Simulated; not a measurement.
# Ni5Ga, r2SCAN: a self-consistent calculation at fixed positions

Program: an electronic-structure code (development build), plane waves with its own PAW datasets. The cell is a known structure type with other elements put in, then strained and with its atoms displaced. It was generated, and needn't be a real material.

## Input

Lengths are in Å, energies in eV and positions fractional. Keys for the starting density, mixing and convergence are left out.

```yaml
crystal:
  lattice:
    - [2.343974, 4.048923, 0.027764]
    - [-2.399233, 4.080827, 0.086009]
    - [-0.047319, 0.053364, 3.887464]
  atoms:
    - { symbol: Ni, position: [0.302142, 0.343529, 0.97774] }
    - { symbol: Ni, position: [0.641745, 0.722822, 0.043511] }
    - { symbol: Ga, position: [0.99573, 0.009594, 0.062495] }
    - { symbol: Ni, position: [0.537211, 0.474546, 0.476328] }
    - { symbol: Ni, position: [0.545853, 0.953052, 0.548783] }
    - { symbol: Ni, position: [0.012941, 0.462269, 0.493854] }
kpoints:
  mp_grid: { grid: [5, 5, 5], shift: [0.5, 0.0, 0.0] }
magnetization:
  spin_polarized: false
scf:
  occupations: { method: gaussian, width: 0.0956 }
  lower_state_search: "off"
hamiltonian:
  pseudopotentials: { kind: paw }
  xc: r2scan
basis:
  ecutwfc: 500
```

## Result

- Free energy: -33014.7615 eV per cell, -5502.4602 eV per atom (its zero depends on the PAW datasets)
- Energy extrapolated to zero smearing: -33014.7397 eV per cell
- Valence electrons: 103
- k-points at the start of the run: 63
- Spin: not polarised

Electrons near each atom are the smooth valence density's integral over a sphere (radii in Å: Ni 1.38, Ga 1.40). The spheres may overlap, only waves up to 11 Å⁻¹ are summed, and the values aren't ionic charges.

| Atom | Electrons |
|---|---|
| Ni 1 | 17.89 |
| Ni 2 | 18.20 |
| Ga 3 | 11.83 |
| Ni 4 | 18.02 |
| Ni 5 | 18.18 |
| Ni 6 | 18.09 |

Long-wave Fourier components of the smooth valence density, as its integral over the cell times exp(-iG·r), in electrons:

| h k l | d, Å | Re | Im |
|---|---|---|---|
| 0 1 0 | 4.119 | -16.1 | 0.14 |
| 1 0 0 | 4.073 | -18.5 | 4.35 |
| 1 1 0 | 4.064 | -24.2 | -3.34 |
| 0 0 1 | 3.885 | -5.49 | -4.15 |
| 0 1 1 | 2.877 | 15.8 | 5.21 |
| 1 1 1 | 2.848 | -0.17 | -3.93 |
| 1 0 -1 | 2.821 | 3.57 | -3.73 |
| 1 0 1 | 2.801 | 11.4 | -11.9 |
| 0 1 -1 | 2.778 | 9.00 | 0.16 |
| 1 1 -1 | 2.771 | 8.68 | 11.1 |
| 1 -1 0 | 2.371 | 19.4 | 15.3 |
| 1 2 0 | 2.365 | 17.5 | -6.14 |
| 2 1 0 | 2.339 | 19.0 | 2.73 |
| 0 2 0 | 2.059 | 21.4 | 19.7 |

This state isn't known to be the ground state.
